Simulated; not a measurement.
# Ba3Cr4Bi4, PBE: a self-consistent calculation at fixed positions

Program: an electronic-structure code (development build), plane waves with its own PAW datasets. The cell is a known structure type with other elements put in, at an estimated volume. It was generated, and needn't be a real material.

## Input

Lengths are in Å, energies in eV and positions fractional. Keys for the starting density, mixing and convergence are left out.

```yaml
crystal:
  lattice:
    - [0.0, 7.525439, 0.0]
    - [4.934153, 0.0, 0.0]
    - [2.467077, 3.762719, -8.20523]
  atoms:
    - { symbol: Ba, position: [0.0, 0.0, 0.0] }
    - { symbol: Ba, position: [0.6315, 0.1315, 0.737] }
    - { symbol: Ba, position: [0.3685, 0.8685, 0.263] }
    - { symbol: Cr, position: [0.67334, 0.5, 0.0] }
    - { symbol: Cr, position: [0.32666, 0.5, 0.0] }
    - { symbol: Cr, position: [0.21219, 0.21219, 0.57562] }
    - { symbol: Cr, position: [0.78781, 0.78781, 0.42438] }
    - { symbol: Bi, position: [0.6221, 0.3211, 0.3578] }
    - { symbol: Bi, position: [0.0201, 0.3211, 0.3578] }
    - { symbol: Bi, position: [0.3779, 0.6789, 0.6422] }
    - { symbol: Bi, position: [0.9799, 0.6789, 0.6422] }
kpoints:
  mp_grid: { grid: [3, 4, 3], shift: [0.0, 0.5, 0.0] }
magnetization:
  spin_polarized: false
scf:
  occupations: { method: fermi_dirac }
  lower_state_search: "off"
hamiltonian:
  pseudopotentials: { kind: paw }
  xc: pbe
basis:
  ecutwfc: 420
```

## Result

- Free energy: -80937.9844 eV per cell, -7357.9986 eV per atom (its zero depends on the PAW datasets)
- Energy extrapolated to zero smearing: -80937.5377 eV per cell
- Valence electrons: 146
- k-points at the start of the run: 12
- Spin: not polarised

Electrons near each atom are the smooth valence density's integral over a sphere (radii in Å: Ba 1.40, Cr 1.40, Bi 1.40). The spheres may overlap, only waves up to 11 Å⁻¹ are summed, and the values aren't ionic charges.

| Atom | Electrons |
|---|---|
| Ba 1 | 7.37 |
| Ba 2 | 7.45 |
| Ba 3 | 7.45 |
| Cr 4 | 12.95 |
| Cr 5 | 12.95 |
| Cr 6 | 13.11 |
| Cr 7 | 13.11 |
| Bi 8 | 12.97 |
| Bi 9 | 12.97 |
| Bi 10 | 12.97 |
| Bi 11 | 12.97 |

Long-wave Fourier components of the smooth valence density, as its integral over the cell times exp(-iG·r), in electrons:

| h k l | d, Å | Re | Im |
|---|---|---|---|
| 0 0 1 | 8.205 | -24.1 | 0.00 |
| 1 0 0 | 6.840 | -1.69 | 0.00 |
| 1 0 1 | 6.840 | -1.69 | 0.00 |
| 0 1 0 | 4.725 | -22.9 | 0.00 |
| 0 1 1 | 4.725 | -22.9 | 0.00 |
| 1 0 2 | 4.425 | -24.0 | 0.00 |
| 1 0 -1 | 4.425 | -24.0 | 0.00 |
| 1 1 1 | 4.126 | 14.2 | 0.00 |
| 1 -1 0 | 4.126 | 14.2 | 0.00 |
| 0 0 2 | 4.103 | 20.9 | 0.00 |
| 2 0 1 | 3.763 | -7.36 | 0.00 |
| 1 -1 -1 | 3.686 | 4.03 | 0.00 |
| 1 1 0 | 3.686 | 4.03 | 0.00 |
| 1 1 2 | 3.686 | 4.03 | 0.00 |

This state isn't known to be the ground state.
